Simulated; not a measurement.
# BeK3As2, PBE: a self-consistent calculation at fixed positions

Program: an electronic-structure code (development build), plane waves with its own PAW datasets. The cell is a crystal's, with a point defect. It was generated, and needn't be a real material.

## Input

Lengths are in Å, energies in eV and positions fractional. Keys for the starting density, mixing and convergence are left out.

```yaml
crystal:
  lattice:
    - [2.844977, 4.889633, 0.031418]
    - [-2.80547, 4.866823, 0.049832]
    - [-0.041047, -3.181132, 8.519657]
  atoms:
    - { symbol: Be, position: [0.011051, 0.986216, 0.996385] }
    - { symbol: K, position: [0.380467, 0.347511, 0.109721] }
    - { symbol: As, position: [0.069153, 0.085978, 0.254575] }
    - { symbol: As, position: [0.90009, 0.934045, 0.759006] }
    - { symbol: K, position: [0.183751, 0.215091, 0.621598] }
    - { symbol: K, position: [0.814782, 0.780184, 0.391971] }
kpoints:
  mp_grid: { grid: [4, 4, 2], shift: [0.0, 0.5, 0.0] }
magnetization:
  spin_polarized: false
scf:
  occupations: { method: methfessel_paxton, width: 0.2347 }
  lower_state_search: "off"
hamiltonian:
  pseudopotentials: { kind: paw }
  xc: pbe
basis:
  ecutwfc: 420
```

## Result

- Free energy: -14419.4367 eV per cell, -2403.2394 eV per atom (its zero depends on the PAW datasets)
- Energy extrapolated to zero smearing: -14419.4257 eV per cell
- Valence electrons: 59
- k-points at the start of the run: 16
- Spin: not polarised

Electrons near each atom are the smooth valence density's integral over a sphere (radii in Å: Be 1.31, K 1.40, As 1.40). The spheres may overlap, only waves up to 11 Å⁻¹ are summed, and the values aren't ionic charges.

| Atom | Electrons |
|---|---|
| Be 1 | 1.93 |
| K 2 | 7.82 |
| As 3 | 14.01 |
| As 4 | 14.01 |
| K 5 | 7.83 |
| K 6 | 7.85 |

Long-wave Fourier components of the smooth valence density, as its integral over the cell times exp(-iG·r), in electrons:

| h k l | d, Å | Re | Im |
|---|---|---|---|
| 0 0 1 | 8.546 | -3.76 | -4.61 |
| 1 0 0 | 4.822 | 23.7 | -2.55 |
| 0 1 0 | 4.799 | 22.7 | -6.83 |
| 1 1 -1 | 4.777 | 21.1 | 6.42 |
| 1 1 0 | 4.584 | 2.75 | 6.79 |
| 1 0 -1 | 4.578 | 1.11 | -5.38 |
| 0 1 -1 | 4.533 | 2.86 | -7.32 |
| 0 0 2 | 4.273 | -20.6 | -4.30 |
| 0 1 1 | 3.905 | -9.51 | -0.64 |
| 1 0 1 | 3.901 | -13.1 | -1.21 |
| 1 1 -2 | 3.851 | -11.4 | -0.47 |
| 1 1 1 | 3.564 | -3.46 | 4.84 |
| 1 0 -2 | 3.540 | -3.77 | -7.34 |
| 0 1 -2 | 3.507 | -3.32 | -3.39 |

This state isn't known to be the ground state.
